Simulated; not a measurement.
# Rh4Ce2, LDA +U with spin-orbit coupling: a self-consistent calculation at fixed positions

Program: an electronic-structure code (development build), plane waves with its own PAW datasets. The cell is a known structure type with other elements put in, at an estimated volume. It was generated, and needn't be a real material.

## Input

Lengths are in Å, energies in eV and positions fractional. Keys for the starting density, mixing and convergence are left out.

```yaml
crystal:
  lattice:
    - [0.0, 3.734768, 3.734768]
    - [3.734768, 0.0, 3.734768]
    - [3.734768, 3.734768, 0.0]
  atoms:
    - { symbol: Rh, position: [0.625, 0.625, 0.625], spin: 1, spin_axis: [0.3508, 0.87229, -0.34067] }
    - { symbol: Rh, position: [0.125, 0.625, 0.625], spin: 1, spin_axis: [0.3508, 0.87229, -0.34067] }
    - { symbol: Rh, position: [0.625, 0.625, 0.125], spin: 1, spin_axis: [0.3508, 0.87229, -0.34067] }
    - { symbol: Rh, position: [0.625, 0.125, 0.625], spin: 1, spin_axis: [0.3508, 0.87229, -0.34067] }
    - { symbol: Ce, position: [0.0, 0.0, 0.0], spin: 1, spin_axis: [0.3508, 0.87229, -0.34067] }
    - { symbol: Ce, position: [0.25, 0.25, 0.25], spin: 1, spin_axis: [0.3508, 0.87229, -0.34067] }
kpoints:
  mp_grid: { grid: [4, 4, 4], shift: [0.0, 0.0, 0.0] }
magnetization:
  noncollinear: true
  spin_orbit: true
scf:
  occupations: { method: fermi_dirac }
hamiltonian:
  pseudopotentials: { kind: paw_fr }
  xc: lda
  hubbard:
    projectors: all-electron-ortho-atomic
    sites:
      - { species: Ce, l: f, u_eff: 2.18 }
      - { species: Rh, l: d, u_eff: 2.09 }
basis:
  ecutwfc: 420
```

## Result

- Free energy: -37924.5995 eV per cell, -6320.7666 eV per atom (its zero depends on the PAW datasets)
- Energy extrapolated to zero smearing: -37924.5139 eV per cell
- Valence electrons: 92
- k-points at the start of the run: 36
- Spin: spinor wavefunctions
- Total spin moment of the cell: about (0.0, 1.0, 0.0) μB

Electrons near each atom are the smooth valence density's integral over a sphere (radii in Å: Rh 1.40, Ce 1.40). The spheres may overlap, only waves up to 11 Å⁻¹ are summed, and the values aren't ionic charges. The spin moments are the program's own, under a smooth weight round each atom that overlaps its neighbours', so an atom can show some of a neighbour's spin and they needn't add up to the total.

| Atom | Electrons | Spin moment (x, y, z), μB |
|---|---|---|
| Rh 1 | 16.54 | 0.00, -0.02, 0.00 |
| Rh 2 | 16.54 | 0.00, -0.02, 0.00 |
| Rh 3 | 16.54 | 0.00, -0.02, 0.00 |
| Rh 4 | 16.54 | 0.00, -0.02, 0.00 |
| Ce 5 | 9.49 | 0.01, 0.48, -0.01 |
| Ce 6 | 9.49 | 0.01, 0.48, -0.01 |

Eigenvalues of the Hubbard occupation matrices (spin and orbital together):

- Rh 1 4d: 0.77 0.77 0.78 0.78 0.84 0.85 0.87 0.88 0.89 0.89
- Rh 2 4d: 0.77 0.77 0.78 0.78 0.84 0.85 0.87 0.88 0.89 0.89
- Rh 3 4d: 0.77 0.77 0.78 0.78 0.84 0.85 0.87 0.88 0.89 0.89
- Rh 4 4d: 0.77 0.77 0.78 0.78 0.84 0.85 0.87 0.88 0.89 0.89
- Ce 5 4f: 0.01 0.02 0.02 0.02 0.02 0.02 0.02 0.02 0.03 0.03 0.03 0.03 0.03 0.81
- Ce 6 4f: 0.01 0.02 0.02 0.02 0.02 0.02 0.02 0.02 0.03 0.03 0.03 0.03 0.03 0.81

Long-wave Fourier components of the smooth valence density, as its integral over the cell times exp(-iG·r), in electrons:

| h k l | d, Å | Re | Im |
|---|---|---|---|
| 0 0 1 | 4.312 | -11.8 | 11.8 |
| 0 1 0 | 4.312 | -11.8 | 11.8 |
| 1 0 0 | 4.312 | -11.8 | 11.8 |
| 1 1 1 | 4.312 | -11.8 | -11.8 |
| 0 1 -1 | 2.641 | 7.02 | 0.00 |
| 1 0 -1 | 2.641 | 7.02 | 0.00 |
| 1 1 2 | 2.641 | 7.02 | 0.00 |
| 1 2 1 | 2.641 | 7.02 | 0.00 |
| 1 -1 0 | 2.641 | 7.02 | 0.00 |
| 2 1 1 | 2.641 | 7.02 | 0.00 |
| 0 1 2 | 2.252 | 13.6 | 13.6 |
| 0 2 1 | 2.252 | 13.6 | 13.6 |
| 1 0 2 | 2.252 | 13.6 | 13.6 |
| 1 1 -1 | 2.252 | 13.6 | -13.6 |

This state isn't known to be the ground state. An open f shell has many self-consistent states, and a run often ends in a higher one.
